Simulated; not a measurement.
# HoSi2Mn2, PBE: a self-consistent calculation at fixed positions

Program: an electronic-structure code (development build), plane waves with its own PAW datasets. The cell is strained, with displaced atoms. It was generated, and needn't be a real material.

## Input

Lengths are in Å, energies in eV and positions fractional. Keys for the starting density, mixing and convergence are left out.

```yaml
crystal:
  lattice:
    - [0.025893, 3.871435, 0.02953]
    - [3.822416, 0.025893, -0.016782]
    - [1.946531, 1.909291, -5.084699]
  atoms:
    - { symbol: Ho, position: [0.001762, 0.001091, 0.000568] }
    - { symbol: Si, position: [0.387753, 0.378772, 0.25448] }
    - { symbol: Si, position: [0.631677, 0.628121, 0.740892] }
    - { symbol: Mn, position: [0.750633, 0.251918, 0.493735] }
    - { symbol: Mn, position: [0.258786, 0.761942, 0.508258] }
kpoints:
  mp_grid: { grid: [5, 5, 4], shift: [0.5, 0.5, 0.5] }
magnetization:
  spin_polarized: false
scf:
  occupations: { method: fermi_dirac }
  lower_state_search: "off"
hamiltonian:
  pseudopotentials: { kind: paw }
  xc: pbe
basis:
  ecutwfc: 420
```

## Result

- Free energy: -20388.4799 eV per cell, -4077.6960 eV per atom (its zero depends on the PAW datasets)
- Energy extrapolated to zero smearing: -20388.0608 eV per cell
- Valence electrons: 59
- k-points at the start of the run: 50
- Spin: not polarised

Electrons near each atom are the smooth valence density's integral over a sphere (radii in Å: Ho 1.40, Si 1.40, Mn 1.40). The spheres may overlap, only waves up to 11 Å⁻¹ are summed, and the values aren't ionic charges.

| Atom | Electrons |
|---|---|
| Ho 1 | 19.01 |
| Si 2 | 3.96 |
| Si 3 | 3.99 |
| Mn 4 | 15.09 |
| Mn 5 | 15.09 |

Long-wave Fourier components of the smooth valence density, as the integral over the cell of the density times exp(-iG·r), in electrons:

| h k l | d, Å | Re | Im |
|---|---|---|---|
| 0 0 1 | 5.090 | -8.83 | 0.10 |
| 1 0 0 | 3.637 | 12.2 | 0.01 |
| 1 0 1 | 3.600 | 14.6 | -0.18 |
| 0 1 1 | 3.589 | 11.1 | -0.05 |
| 0 1 0 | 3.568 | 13.5 | -0.08 |
| 1 1 1 | 2.738 | -5.13 | 1.17 |
| 1 -1 0 | 2.701 | -5.32 | -0.40 |
| 1 0 -1 | 2.572 | 12.7 | -0.16 |
| 0 1 2 | 2.549 | 15.2 | -0.28 |
| 0 0 2 | 2.545 | 29.1 | -0.36 |
| 1 0 2 | 2.533 | 10.7 | -0.16 |
| 0 1 -1 | 2.526 | 13.0 | -0.08 |
| 1 1 0 | 2.416 | 29.1 | -1.51 |
| 1 1 2 | 2.407 | 28.7 | -1.78 |

This state isn't known to be the ground state. Spin polarisation was switched off, and a magnetic state may lie much lower.
